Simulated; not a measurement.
# Al2RuLi, PBE: a self-consistent calculation at fixed positions

Program: an electronic-structure code (development build), plane waves with its own PAW datasets. The cell is a known structure type with other elements put in, then strained and with its atoms displaced. It was generated, and needn't be a real material.

## Input

Lengths are in Å, energies in eV and positions fractional. Keys for the starting density, mixing and convergence are left out.

```yaml
crystal:
  lattice:
    - [-0.063079, 3.048906, 3.099987]
    - [2.959629, -0.049444, 3.086353]
    - [2.910883, 2.986526, -0.000699]
  atoms:
    - { symbol: Al, position: [0.274541, 0.264043, 0.198682] }
    - { symbol: Al, position: [0.773136, 0.685096, 0.85332] }
    - { symbol: Ru, position: [0.030038, 0.035137, 0.963451] }
    - { symbol: Li, position: [0.464172, 0.531513, 0.5272] }
kpoints:
  mp_grid: { grid: [5, 5, 5], shift: [0.5, 0.0, 0.5] }
magnetization:
  spin_polarized: false
scf:
  occupations: { method: fermi_dirac }
  lower_state_search: "off"
hamiltonian:
  pseudopotentials: { kind: paw }
  xc: pbe
basis:
  ecutwfc: 420
```

## Result

- Free energy: -7159.3521 eV per cell, -1789.8380 eV per atom (its zero depends on the PAW datasets)
- Energy extrapolated to zero smearing: -7159.3197 eV per cell
- Valence electrons: 25
- k-points at the start of the run: 63
- Spin: not polarised

Electrons near each atom are the smooth valence density's integral over a sphere (radii in Å: Al 1.40, Ru 1.40, Li 1.40). The spheres may overlap, only waves up to 11 Å⁻¹ are summed, and the values aren't ionic charges.

| Atom | Electrons |
|---|---|
| Al 1 | 2.37 |
| Al 2 | 2.46 |
| Ru 3 | 15.39 |
| Li 4 | 3.26 |

Long-wave Fourier components of the smooth valence density, as its integral over the cell times exp(-iG·r), in electrons:

| h k l | d, Å | Re | Im |
|---|---|---|---|
| 1 0 0 | 3.556 | 8.90 | -2.59 |
| 0 1 0 | 3.535 | 8.33 | -2.16 |
| 0 0 1 | 3.458 | 9.43 | 2.75 |
| 1 1 1 | 3.457 | 8.31 | -1.61 |
| 1 1 0 | 3.094 | 9.94 | -4.00 |
| 1 0 1 | 3.041 | 10.9 | 0.85 |
| 0 1 1 | 2.965 | 10.4 | -0.62 |
| 2 1 1 | 2.173 | 7.46 | -2.16 |
| 0 1 -1 | 2.164 | 7.27 | -2.86 |
| 1 -1 0 | 2.164 | 7.68 | 0.89 |
| 1 0 -1 | 2.146 | 7.19 | -1.99 |
| 1 2 1 | 2.136 | 7.05 | -2.97 |
| 1 1 2 | 2.085 | 7.41 | -0.15 |
| 2 1 0 | 1.866 | 2.69 | -3.23 |

This state isn't known to be the ground state.
